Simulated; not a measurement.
# CdV3, PBEsol +U with spin-orbit coupling: a self-consistent calculation at fixed positions

Program: an electronic-structure code (development build), plane waves with its own PAW datasets. The cell is strained, with displaced atoms. It was generated, and needn't be a real material.

## Input

Lengths are in Å, energies in eV and positions fractional. Keys for the starting density, mixing and convergence are left out.

```yaml
crystal:
  lattice:
    - [5.026086, -0.068567, 0.012932]
    - [-0.068567, 5.042497, 0.104019]
    - [0.012932, 0.104019, 5.117289]
  atoms:
    - { symbol: Cd, position: [0.9404, 0.085782, 0.015131] }
    - { symbol: V, position: [0.620697, 0.984611, 0.41342] }
    - { symbol: V, position: [0.992435, 0.436391, 0.540835] }
    - { symbol: V, position: [0.463998, 0.451289, 0.001353] }
kpoints:
  mp_grid: { grid: [4, 4, 4], shift: [0.5, 0.5, 0.0] }
magnetization:
  noncollinear: true
  spin_orbit: true
scf:
  occupations: { method: fermi_dirac }
hamiltonian:
  pseudopotentials: { kind: paw_fr }
  xc: pbesol
  hubbard:
    projectors: all-electron-ortho-atomic
    sites: [{ species: V, l: d, u_eff: 5.47 }]
basis:
  ecutwfc: 420
```

## Result

- Free energy: -16822.1066 eV per cell, -4205.5267 eV per atom (its zero depends on the PAW datasets)
- Energy extrapolated to zero smearing: -16822.0758 eV per cell
- Valence electrons: 59
- k-points at the start of the run: 32
- Spin: spinor wavefunctions, with every site's spin moment under 0.01 μB

Electrons near each atom are the smooth valence density's integral over a sphere (radii in Å: Cd 1.40, V 1.40). The spheres may overlap, only waves up to 11 Å⁻¹ are summed, and the values aren't ionic charges.

| Atom | Electrons |
|---|---|
| Cd 1 | 18.71 |
| V 2 | 11.67 |
| V 3 | 11.59 |
| V 4 | 11.57 |

Eigenvalues of the Hubbard occupation matrices (spin and orbital together):

- V 2 3d: 0.01 0.01 0.02 0.02 0.03 0.03 0.91 0.91 0.93 0.93
- V 3 3d: 0.01 0.01 0.02 0.02 0.02 0.02 0.91 0.91 0.93 0.93
- V 4 3d: 0.01 0.01 0.02 0.02 0.02 0.02 0.91 0.91 0.93 0.93

Long-wave Fourier components of the smooth valence density, as its integral over the cell times exp(-iG·r), in electrons:

| h k l | d, Å | Re | Im |
|---|---|---|---|
| 0 0 1 | 5.114 | 8.18 | -4.60 |
| 0 1 0 | 5.038 | 5.17 | -15.3 |
| 1 0 0 | 5.025 | 8.35 | 11.8 |
| 0 1 1 | 3.665 | 4.94 | -16.0 |
| 1 -1 0 | 3.607 | 3.55 | 21.4 |
| 1 0 1 | 3.595 | 5.30 | 2.05 |
| 1 0 -1 | 3.574 | -2.24 | -7.21 |
| 0 1 -1 | 3.518 | 3.61 | 0.41 |
| 1 1 0 | 3.510 | 7.01 | 3.93 |
| 1 -1 -1 | 2.983 | 25.0 | 1.77 |
| 1 1 1 | 2.939 | 36.1 | 1.31 |
| 1 -1 1 | 2.913 | 31.6 | 1.69 |
| 1 1 -1 | 2.851 | 28.6 | 1.00 |
| 0 0 2 | 2.557 | 28.7 | 0.53 |

A later search on this cell and these settings reached a lower state, so the state above isn't the ground state.
